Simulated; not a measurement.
# Ba2CdDyO6, PBE: a self-consistent calculation at fixed positions

Program: an electronic-structure code (development build), plane waves with its own PAW datasets. The cell is a known structure type with other elements put in, then strained and with its atoms displaced. It was generated, and needn't be a real material.

## Input

Lengths are in Å, energies in eV and positions fractional. Keys for the starting density, mixing and convergence are left out.

```yaml
crystal:
  lattice:
    - [0.054029, 4.413252, 4.252666]
    - [4.348176, -0.01943, 4.326125]
    - [4.309761, 4.448296, 0.018985]
  atoms:
    - { symbol: Ba, position: [0.241969, 0.246751, 0.254047] }
    - { symbol: Ba, position: [0.748125, 0.742361, 0.7518] }
    - { symbol: Cd, position: [0.998602, 0.999351, 0.998592] }
    - { symbol: Dy, position: [0.505134, 0.497322, 0.502183] }
    - { symbol: O, position: [0.76158, 0.240349, 0.238973] }
    - { symbol: O, position: [0.247864, 0.754165, 0.236375] }
    - { symbol: O, position: [0.242683, 0.757997, 0.754504] }
    - { symbol: O, position: [0.762034, 0.242617, 0.754126] }
    - { symbol: O, position: [0.237928, 0.244679, 0.750467] }
    - { symbol: O, position: [0.756341, 0.760742, 0.235252] }
kpoints:
  mp_grid: { grid: [4, 4, 4], shift: [0.5, 0.0, 0.5] }
magnetization:
  spin_polarized: false
scf:
  occupations: { method: fermi_dirac }
  lower_state_search: "off"
hamiltonian:
  pseudopotentials: { kind: paw }
  xc: pbe
basis:
  ecutwfc: 420
```

## Result

- Free energy: -34164.8238 eV per cell, -3416.4824 eV per atom (its zero depends on the PAW datasets)
- Energy extrapolated to zero smearing: -34164.4733 eV per cell
- Valence electrons: 96
- k-points at the start of the run: 32
- Spin: not polarised

Electrons near each atom are the smooth valence density's integral over a sphere (radii in Å: Ba 1.40, Cd 1.40, Dy 1.40, O 0.95). The spheres may overlap, only waves up to 11 Å⁻¹ are summed, and the values aren't ionic charges.

| Atom | Electrons |
|---|---|
| Ba 1 | 7.32 |
| Ba 2 | 7.32 |
| Cd 3 | 19.23 |
| Dy 4 | 18.09 |
| O 5 | 5.56 |
| O 6 | 5.53 |
| O 7 | 5.56 |
| O 8 | 5.55 |
| O 9 | 5.56 |
| O 10 | 5.58 |

Long-wave Fourier components of the smooth valence density, as its integral over the cell times exp(-iG·r), in electrons:

| h k l | d, Å | Re | Im |
|---|---|---|---|
| 0 1 0 | 5.062 | 1.93 | -0.21 |
| 1 1 1 | 5.032 | 2.44 | 0.88 |
| 0 0 1 | 5.000 | 2.13 | 0.42 |
| 1 0 0 | 4.947 | 2.58 | 0.66 |
| 1 0 1 | 4.440 | 31.0 | 0.19 |
| 0 1 1 | 4.301 | 30.9 | 0.53 |
| 1 1 0 | 4.279 | 30.9 | -1.09 |
| 0 1 -1 | 3.101 | 24.6 | 1.33 |
| 1 1 2 | 3.095 | 24.5 | 0.24 |
| 1 -1 0 | 3.084 | 24.5 | 0.28 |
| 1 2 1 | 3.067 | 24.4 | 0.52 |
| 2 1 1 | 3.062 | 24.3 | -0.21 |
| 1 0 -1 | 3.001 | 23.8 | 0.10 |
| 1 -1 1 | 2.672 | 0.71 | 0.92 |

This state isn't known to be the ground state.
